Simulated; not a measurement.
# FeF5Rb2K, r2SCAN: a self-consistent calculation at fixed positions

Program: an electronic-structure code (development build), plane waves with its own PAW datasets. The cell is a crystal's, with a point defect. It was generated, and needn't be a real material.

## Input

Lengths are in Å, energies in eV and positions fractional. Keys for the starting density, mixing and convergence are left out.

```yaml
crystal:
  lattice:
    - [0.138865, 4.409019, 4.644325]
    - [4.624987, -0.151582, 4.934773]
    - [4.430809, 4.505288, 0.042596]
  atoms:
    - { symbol: Fe, position: [0.999904, 0.989905, 0.00062] }
    - { symbol: F, position: [0.213808, 0.769683, 0.223116] }
    - { symbol: F, position: [0.226156, 0.772269, 0.788816] }
    - { symbol: F, position: [0.774697, 0.22298, 0.788095] }
    - { symbol: F, position: [0.21578, 0.22081, 0.778189] }
    - { symbol: F, position: [0.796337, 0.771114, 0.207354] }
    - { symbol: Rb, position: [0.239291, 0.240457, 0.261226] }
    - { symbol: Rb, position: [0.761234, 0.743291, 0.735657] }
    - { symbol: K, position: [0.492387, 0.500694, 0.51298] }
kpoints:
  mp_grid: { grid: [4, 3, 4], shift: [0.5, 0.5, 0.5] }
magnetization:
  spin_polarized: false
scf:
  occupations: { method: fermi_dirac }
  lower_state_search: "off"
hamiltonian:
  pseudopotentials: { kind: paw }
  xc: r2scan
basis:
  ecutwfc: 500
```

## Result

- Free energy: -16640.3189 eV per cell, -1848.9243 eV per atom (its zero depends on the PAW datasets)
- Energy extrapolated to zero smearing: -16640.3090 eV per cell
- Valence electrons: 78
- k-points at the start of the run: 24
- Spin: not polarised

Electrons near each atom are the smooth valence density's integral over a sphere (radii in Å: Fe 1.40, F 0.96, Rb 1.40, K 1.40). The spheres may overlap, only waves up to 11 Å⁻¹ are summed, and the values aren't ionic charges.

| Atom | Electrons |
|---|---|
| Fe 1 | 15.71 |
| F 2 | 6.71 |
| F 3 | 6.73 |
| F 4 | 6.71 |
| F 5 | 6.69 |
| F 6 | 6.70 |
| Rb 7 | 7.43 |
| Rb 8 | 7.43 |
| K 9 | 7.88 |

Long-wave Fourier components of the smooth valence density, as its integral over the cell times exp(-iG·r), in electrons:

| h k l | d, Å | Re | Im |
|---|---|---|---|
| 0 1 0 | 5.528 | 12.0 | 7.81 |
| 1 1 1 | 5.297 | 14.2 | 7.87 |
| 0 0 1 | 5.228 | 13.0 | 7.15 |
| 1 0 0 | 5.092 | 14.5 | -7.06 |
| 1 1 0 | 4.754 | 15.3 | 1.53 |
| 1 0 1 | 4.528 | 15.2 | -0.90 |
| 0 1 1 | 4.450 | 27.8 | 2.65 |
| 1 2 1 | 3.372 | 22.2 | 4.38 |
| 0 1 -1 | 3.368 | 10.8 | 1.81 |
| 2 1 1 | 3.196 | 10.8 | 0.21 |
| 1 -1 0 | 3.189 | 21.1 | -3.46 |
| 1 1 2 | 3.159 | 21.8 | 4.30 |
| 1 0 -1 | 3.138 | 21.6 | 0.09 |
| 1 2 0 | 2.944 | 1.33 | 6.66 |

This state isn't known to be the ground state.
